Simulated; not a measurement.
# Cr4Dy4, PBE: a self-consistent calculation at fixed positions

Program: an electronic-structure code (development build), plane waves with its own PAW datasets. The cell is a known structure type with other elements put in, at an estimated volume. It was generated, and needn't be a real material.

## Input

Lengths are in Å, energies in eV and positions fractional. Keys for the starting density, mixing and convergence are left out.

```yaml
crystal:
  lattice:
    - [7.15792418, 0.0, 0.0]
    - [0.0, 4.24588092, 0.0]
    - [0.0, 0.0, 5.53899093]
  atoms:
    - { symbol: Cr, position: [0.037, 0.25, 0.615], spin: 3.0 }
    - { symbol: Cr, position: [0.463, 0.75, 0.115], spin: 3.0 }
    - { symbol: Cr, position: [0.537, 0.25, 0.885], spin: 3.0 }
    - { symbol: Cr, position: [0.963, 0.75, 0.385], spin: 3.0 }
    - { symbol: Dy, position: [0.181, 0.25, 0.128], spin: 5.0 }
    - { symbol: Dy, position: [0.319, 0.75, 0.628], spin: 5.0 }
    - { symbol: Dy, position: [0.681, 0.25, 0.372], spin: 5.0 }
    - { symbol: Dy, position: [0.819, 0.75, 0.872], spin: 5.0 }
kpoints:
  mp_grid: { grid: [3, 4, 3], shift: [0.5, 0.5, 0.0] }
magnetization:
  spin_polarized: true
scf:
  occupations: { method: fermi_dirac }
hamiltonian:
  pseudopotentials: { kind: paw }
  xc: pbe
basis:
  ecutwfc: 420
```

## Result

- Free energy: -55928.3925 eV per cell, -6991.0491 eV per atom (its zero depends on the PAW datasets)
- Energy extrapolated to zero smearing: -55927.9771 eV per cell
- Valence electrons: 136
- k-points at the start of the run: 18 (the crystal's symmetry wasn't imposed)
- Spin: collinear
- Total spin moment of the cell: about 9.6 μB

Electrons near each atom are the smooth valence density's integral over a sphere (radii in Å: Cr 1.40, Dy 1.40). The spheres may overlap, only waves up to 11 Å⁻¹ are summed, and the values aren't ionic charges. The spin moments are the program's own, from other spheres that don't overlap.

| Atom | Electrons | Spin moment, μB |
|---|---|---|
| Cr 1 | 13.39 | 2.50 |
| Cr 2 | 13.39 | 2.50 |
| Cr 3 | 13.39 | -2.51 |
| Cr 4 | 13.39 | -2.51 |
| Dy 5 | 17.95 | 4.77 |
| Dy 6 | 17.95 | 4.76 |
| Dy 7 | 17.95 | -4.77 |
| Dy 8 | 17.95 | 4.73 |

Long-wave Fourier components of the smooth valence density, as its integral over the cell times exp(-iG·r), in electrons:

| h k l | d, Å | Re | Im |
|---|---|---|---|
| 1 0 1 | 4.381 | -15.3 | 0.01 |
| 1 0 -1 | 4.381 | -15.3 | 0.00 |
| 2 0 0 | 3.579 | 0.78 | 0.00 |
| 0 1 1 | 3.370 | -12.6 | 0.01 |
| 0 1 -1 | 3.370 | 12.6 | 0.01 |
| 1 1 1 | 3.049 | -25.4 | 0.01 |
| 1 1 -1 | 3.049 | -25.5 | 0.00 |
| 1 -1 1 | 3.049 | 25.4 | -0.01 |
| 1 -1 -1 | 3.049 | 25.5 | 0.00 |
| 2 0 1 | 3.006 | -16.6 | 0.00 |
| 2 0 -1 | 3.006 | 16.6 | 0.00 |
| 0 0 2 | 2.769 | 2.84 | -0.01 |
| 2 1 0 | 2.736 | -51.3 | 0.00 |
| 2 -1 0 | 2.736 | 51.3 | 0.00 |

This state isn't known to be the ground state. An open f shell has many self-consistent states, and a run often ends in a higher one.
